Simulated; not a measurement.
# PdLi2O2, r2SCAN with spin-orbit coupling: a self-consistent calculation at fixed positions

Program: an electronic-structure code (development build), plane waves with its own PAW datasets. The cell is strained, with displaced atoms. It was generated, and needn't be a real material.

## Input

Lengths are in Å, energies in eV and positions fractional. Keys for the starting density, mixing and convergence are left out.

```yaml
crystal:
  lattice:
    - [-0.028556, 3.026361, 0.058899]
    - [3.643367, -0.035899, -0.051568]
    - [1.871893, 1.402636, -4.591025]
  atoms:
    - { symbol: Pd, position: [0.003837, 0.994827, 0.00327], spin: 1, spin_axis: [0.36329, 0.27222, -0.89102] }
    - { symbol: Li, position: [0.286168, 0.286957, 0.444522] }
    - { symbol: Li, position: [0.741751, 0.761472, 0.526712] }
    - { symbol: O, position: [0.615067, 0.151195, 0.717738] }
    - { symbol: O, position: [0.338104, 0.873134, 0.28141] }
kpoints:
  mp_grid: { grid: [6, 5, 4], shift: [0.5, 0.5, 0.0] }
magnetization:
  noncollinear: true
  spin_orbit: true
scf:
  occupations: { method: gaussian, width: 0.1146 }
hamiltonian:
  pseudopotentials: { kind: paw_fr }
  xc: r2scan
basis:
  ecutwfc: 500
```

## Result

- Free energy: -8527.5620 eV per cell, -1705.5124 eV per atom (its zero depends on the PAW datasets)
- Energy extrapolated to zero smearing: -8527.5620 eV per cell
- Valence electrons: 36
- k-points at the start of the run: 120
- Spin: spinor wavefunctions, with every site's spin moment under 0.01 μB

Electrons near each atom are the smooth valence density's integral over a sphere (radii in Å: Pd 1.40, Li 1.40, O 0.95). The spheres may overlap, only waves up to 11 Å⁻¹ are summed, and the values aren't ionic charges.

| Atom | Electrons |
|---|---|
| Pd 1 | 17.84 |
| Li 2 | 3.88 |
| Li 3 | 3.98 |
| O 4 | 5.77 |
| O 5 | 5.81 |

Long-wave Fourier components of the smooth valence density, as the integral over the cell of the density times exp(-iG·r), in electrons:

| h k l | d, Å | Re | Im |
|---|---|---|---|
| 0 0 1 | 4.591 | 8.08 | -0.70 |
| 0 1 1 | 3.418 | 17.9 | -0.26 |
| 0 1 0 | 3.354 | 18.2 | 0.00 |
| 1 0 0 | 2.906 | 5.21 | -1.06 |
| 1 0 1 | 2.840 | 5.41 | -1.30 |
| 0 1 2 | 2.376 | 3.95 | 0.42 |
| 1 -1 0 | 2.348 | 5.25 | -1.96 |
| 0 1 -1 | 2.312 | 3.57 | 0.73 |
| 1 1 1 | 2.306 | 5.01 | -1.13 |
| 0 0 2 | 2.295 | 5.24 | 0.10 |
| 1 0 -1 | 2.195 | 15.9 | 0.66 |
| 1 -1 -1 | 2.132 | 6.50 | 0.09 |
| 1 0 2 | 2.110 | 15.1 | 0.48 |
| 1 1 0 | 2.071 | 6.04 | 0.88 |

This state isn't known to be the ground state.
